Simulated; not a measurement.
# GaNb4S8N, r2SCAN: a self-consistent calculation at fixed positions

Program: an electronic-structure code (development build), plane waves with its own PAW datasets. The cell is a crystal's, with a point defect. It was generated, and needn't be a real material.

## Input

Lengths are in Å, energies in eV and positions fractional. Keys for the starting density, mixing and convergence are left out.

```yaml
crystal:
  lattice:
    - [0.101679, 4.86311, 4.776546]
    - [4.9573, 0.016664, 4.861561]
    - [4.953097, 4.943922, 0.020867]
  atoms:
    - { symbol: Ga, position: [0.986567, 0.00433, 0.000192] }
    - { symbol: Nb, position: [0.607594, 0.607649, 0.615711] }
    - { symbol: Nb, position: [0.188508, 0.593245, 0.610614] }
    - { symbol: Nb, position: [0.608539, 0.593749, 0.18074] }
    - { symbol: Nb, position: [0.595349, 0.182811, 0.609839] }
    - { symbol: S, position: [0.359945, 0.362241, 0.363456] }
    - { symbol: S, position: [0.899316, 0.357403, 0.379986] }
    - { symbol: S, position: [0.384796, 0.369045, 0.87849] }
    - { symbol: S, position: [0.384051, 0.895976, 0.362608] }
    - { symbol: S, position: [0.863038, 0.868527, 0.881893] }
    - { symbol: S, position: [0.391301, 0.869042, 0.864434] }
    - { symbol: S, position: [0.868321, 0.865806, 0.411364] }
    - { symbol: S, position: [0.864487, 0.40389, 0.856517] }
    - { symbol: "N", position: [0.141002, 0.580538, 0.139683] }
kpoints:
  mp_grid: { grid: [3, 3, 3], shift: [0.5, 0.0, 0.5] }
magnetization:
  spin_polarized: false
scf:
  occupations: { method: fermi_dirac, width: 0.0173 }
  lower_state_search: "off"
hamiltonian:
  pseudopotentials: { kind: paw }
  xc: r2scan
basis:
  ecutwfc: 500
```

## Result

- Free energy: -29683.7104 eV per cell, -2120.2650 eV per atom (its zero depends on the PAW datasets)
- Energy extrapolated to zero smearing: -29683.7070 eV per cell
- Valence electrons: 118
- k-points at the start of the run: 14
- Spin: not polarised

Electrons near each atom are the smooth valence density's integral over a sphere (radii in Å: Ga 1.40, Nb 1.40, S 1.32, N 1.02). The spheres may overlap, only waves up to 11 Å⁻¹ are summed, and the values aren't ionic charges.

| Atom | Electrons |
|---|---|
| Ga 1 | 12.51 |
| Nb 2 | 11.77 |
| Nb 3 | 11.72 |
| Nb 4 | 11.60 |
| Nb 5 | 11.77 |
| S 6 | 5.63 |
| S 7 | 5.62 |
| S 8 | 5.87 |
| S 9 | 5.57 |
| S 10 | 5.59 |
| S 11 | 5.59 |
| S 12 | 5.56 |
| S 13 | 5.64 |
| N 14 | 4.44 |

Long-wave Fourier components of the smooth valence density, as its integral over the cell times exp(-iG·r), in electrons:

| h k l | d, Å | Re | Im |
|---|---|---|---|
| 1 1 1 | 5.674 | -3.98 | -6.17 |
| 0 1 0 | 5.651 | -13.8 | 10.4 |
| 0 0 1 | 5.642 | -6.19 | 8.24 |
| 1 0 0 | 5.519 | -7.46 | 7.27 |
| 0 1 1 | 4.903 | 16.3 | 3.88 |
| 1 0 1 | 4.894 | 16.2 | -3.47 |
| 1 1 0 | 4.807 | 15.7 | 5.20 |
| 1 1 2 | 3.499 | 14.7 | 1.40 |
| 1 2 1 | 3.471 | 7.73 | 1.30 |
| 0 1 -1 | 3.453 | 8.37 | 0.31 |
| 1 -1 0 | 3.429 | 8.89 | 2.03 |
| 2 1 1 | 3.407 | 14.9 | 1.96 |
| 1 0 -1 | 3.395 | 14.9 | 2.21 |
| 1 2 2 | 2.982 | 12.2 | -7.37 |

This state isn't known to be the ground state.
